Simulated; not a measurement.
# PdC, r2SCAN: a self-consistent calculation at fixed positions

Program: an electronic-structure code (development build), plane waves with its own PAW datasets. The cell is a known structure type with other elements put in, at an estimated volume. It was generated, and needn't be a real material.

## Input

Lengths are in Å, energies in eV and positions fractional. Keys for the starting density, mixing and convergence are left out.

```yaml
crystal:
  lattice:
    - [2.8475206, 0.0, 0.0]
    - [0.0, 2.8475206, 0.0]
    - [0.0, 0.0, 2.8475206]
  atoms:
    - { symbol: Pd, position: [0.0, 0.0, 0.0] }
    - { symbol: C, position: [0.5, 0.5, 0.5] }
kpoints:
  mp_grid: { grid: [6, 6, 6], shift: [0.5, 0.5, 0.5] }
magnetization:
  spin_polarized: false
scf:
  occupations: { method: fermi_dirac }
  lower_state_search: "off"
hamiltonian:
  pseudopotentials: { kind: paw }
  xc: r2scan
basis:
  ecutwfc: 500
```

## Result

- Free energy: -7233.6070 eV per cell, -3616.8035 eV per atom (its zero depends on the PAW datasets)
- Energy extrapolated to zero smearing: -7233.5914 eV per cell
- Valence electrons: 22
- k-points at the start of the run: 10
- Spin: not polarised

Electrons near each atom are the smooth valence density's integral over a sphere (radii in Å: Pd 1.40, C 1.06). The spheres may overlap, only waves up to 11 Å⁻¹ are summed, and the values aren't ionic charges.

| Atom | Electrons |
|---|---|
| Pd 1 | 17.29 |
| C 2 | 3.30 |

Long-wave Fourier components of the smooth valence density, as its integral over the cell times exp(-iG·r), in electrons:

| h k l | d, Å | Re | Im |
|---|---|---|---|
| 0 0 1 | 2.848 | 9.04 | 0.00 |
| 0 1 0 | 2.848 | 9.04 | 0.00 |
| 1 0 0 | 2.848 | 9.04 | 0.00 |
| 0 1 1 | 2.014 | 8.57 | 0.00 |
| 0 1 -1 | 2.014 | 8.57 | 0.00 |
| 1 0 1 | 2.014 | 8.57 | 0.00 |
| 1 0 -1 | 2.014 | 8.57 | 0.00 |
| 1 1 0 | 2.014 | 8.57 | 0.00 |
| 1 -1 0 | 2.014 | 8.57 | 0.00 |
| 1 1 1 | 1.644 | 4.66 | 0.00 |
| 1 1 -1 | 1.644 | 4.66 | 0.00 |
| 1 -1 1 | 1.644 | 4.66 | 0.00 |
| 1 -1 -1 | 1.644 | 4.66 | 0.00 |
| 0 0 2 | 1.424 | 3.99 | 0.00 |

This state isn't known to be the ground state.
